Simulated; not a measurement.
# Dy4B4, a composed functional: a self-consistent calculation at fixed positions

Program: an electronic-structure code (development build), plane waves with its own PAW datasets. The cell is a known structure type with other elements put in, at an estimated volume. It was generated, and needn't be a real material.

## Input

Lengths are in Å, energies in eV and positions fractional. Keys for the starting density, mixing and convergence are left out.

```yaml
crystal:
  lattice:
    - [0.0, 3.623355, 0.0]
    - [3.623355, 0.0, 0.0]
    - [1.811677, 1.811677, -9.846452]
  atoms:
    - { symbol: Dy, position: [0.197, 0.197, 0.606] }
    - { symbol: Dy, position: [0.947, 0.447, 0.106] }
    - { symbol: Dy, position: [0.553, 0.053, 0.894] }
    - { symbol: Dy, position: [0.803, 0.803, 0.394] }
    - { symbol: B, position: [0.352, 0.352, 0.296] }
    - { symbol: B, position: [0.102, 0.602, 0.796] }
    - { symbol: B, position: [0.398, 0.898, 0.204] }
    - { symbol: B, position: [0.648, 0.648, 0.704] }
kpoints:
  mp_grid: { grid: [5, 5, 2], shift: [0.0, 0.0, 0.5] }
magnetization:
  spin_polarized: false
scf:
  occupations: { method: fermi_dirac }
  lower_state_search: standard
hamiltonian:
  pseudopotentials: { kind: paw }
  xc: { exchange: r2scan, correlation: pbe }
basis:
  ecutwfc: 500
```

## Result

- Free energy: -43075.4233 eV per cell, -5384.4279 eV per atom (its zero depends on the PAW datasets)
- Energy extrapolated to zero smearing: -43074.9653 eV per cell
- Valence electrons: 92
- k-points at the start of the run: 15
- Spin: not polarised

Electrons near each atom are the smooth valence density's integral over a sphere (radii in Å: Dy 1.40, B 1.15). The spheres may overlap, only waves up to 11 Å⁻¹ are summed, and the values aren't ionic charges.

| Atom | Electrons |
|---|---|
| Dy 1 | 17.97 |
| Dy 2 | 17.97 |
| Dy 3 | 17.97 |
| Dy 4 | 17.97 |
| B 5 | 2.73 |
| B 6 | 2.73 |
| B 7 | 2.73 |
| B 8 | 2.73 |

Long-wave Fourier components of the smooth valence density, as its integral over the cell times exp(-iG·r), in electrons:

| h k l | d, Å | Re | Im |
|---|---|---|---|
| 0 0 2 | 4.923 | 7.48 | 0.00 |
| 0 1 0 | 3.563 | 7.19 | -7.19 |
| 0 1 1 | 3.563 | 7.19 | 7.19 |
| 1 0 0 | 3.563 | 7.19 | 7.19 |
| 1 0 1 | 3.563 | 7.19 | -7.19 |
| 0 1 2 | 3.172 | -19.0 | 19.0 |
| 1 0 2 | 3.172 | -19.0 | -19.0 |
| 0 1 -1 | 3.172 | -19.0 | -19.0 |
| 1 0 -1 | 3.172 | -19.0 | 19.0 |
| 0 1 3 | 2.667 | 22.9 | 22.9 |
| 0 1 -2 | 2.667 | 22.9 | -22.9 |
| 1 0 3 | 2.667 | 22.9 | -22.9 |
| 1 0 -2 | 2.667 | 22.9 | 22.9 |
| 1 1 0 | 2.479 | -35.2 | 0.00 |

This state isn't known to be the ground state.
